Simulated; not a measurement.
# Ti2O4, r2SCAN: a self-consistent calculation at fixed positions

Program: an electronic-structure code (development build), plane waves with its own PAW datasets. The cell matches entry 1530151 of the Crystallography Open Database, at 1.000 times its volume per atom.

## Input

Lengths are in Å, energies in eV and positions fractional. Keys for the starting density, mixing and convergence are left out.

```yaml
crystal:
  lattice:
    - [-1.89, 1.89, 4.755]
    - [1.89, -1.89, 4.755]
    - [1.89, 1.89, -4.755]
  atoms:
    - { symbol: Ti, position: [0.0, 0.0, 0.0], spin: 1.0 }
    - { symbol: Ti, position: [0.75, 0.25, 0.5], spin: 1.0 }
    - { symbol: O, position: [0.1775, 0.1775, 0.0] }
    - { symbol: O, position: [0.9275, 0.4275, 0.5] }
    - { symbol: O, position: [0.5725, 0.0725, 0.5] }
    - { symbol: O, position: [0.8225, 0.8225, 0.0] }
kpoints:
  mp_grid: { grid: [5, 5, 7], shift: [0.5, 0.5, 0.5] }
magnetization:
  spin_polarized: true
scf:
  occupations: { method: fermi_dirac }
hamiltonian:
  pseudopotentials: { kind: paw }
  xc: r2scan
basis:
  ecutwfc: 500
```

## Result

- Free energy: -7287.9942 eV per cell, -1214.6657 eV per atom (its zero depends on the PAW datasets)
- Energy extrapolated to zero smearing: -7287.9942 eV per cell
- Valence electrons: 48
- k-points at the start of the run: 54
- Spin: collinear, with every site's spin moment under 0.01 μB

Electrons near each atom are the smooth valence density's integral over a sphere (radii in Å: Ti 1.40, O 0.95). The spheres may overlap, only waves up to 11 Å⁻¹ are summed, and the values aren't ionic charges.

| Atom | Electrons |
|---|---|
| Ti 1 | 13.00 |
| Ti 2 | 13.00 |
| O 3 | 5.94 |
| O 4 | 5.94 |
| O 5 | 5.94 |
| O 6 | 5.94 |

Long-wave Fourier components of the smooth valence density, as its integral over the cell times exp(-iG·r), in electrons:

| h k l | d, Å | Re | Im |
|---|---|---|---|
| 1 0 -1 | 3.513 | 12.3 | -12.3 |
| 0 1 0 | 3.513 | 12.3 | -12.3 |
| 0 1 -1 | 3.513 | 12.3 | 12.3 |
| 1 0 0 | 3.513 | 12.3 | 12.3 |
| 2 1 -2 | 2.429 | -1.66 | -1.66 |
| 1 2 -2 | 2.429 | -1.66 | 1.66 |
| 1 2 -1 | 2.429 | -1.66 | -1.66 |
| 2 1 -1 | 2.429 | -1.66 | 1.66 |
| 2 2 -2 | 2.377 | 7.75 | 0.00 |
| 2 0 -1 | 2.330 | 2.41 | 0.00 |
| 0 2 -1 | 2.330 | 2.41 | 0.00 |
| 1 1 0 | 2.330 | 2.41 | 0.00 |
| 1 1 -2 | 2.330 | 2.41 | 0.00 |
| 1 -1 1 | 1.890 | 20.6 | 0.00 |

This state isn't known to be the ground state.
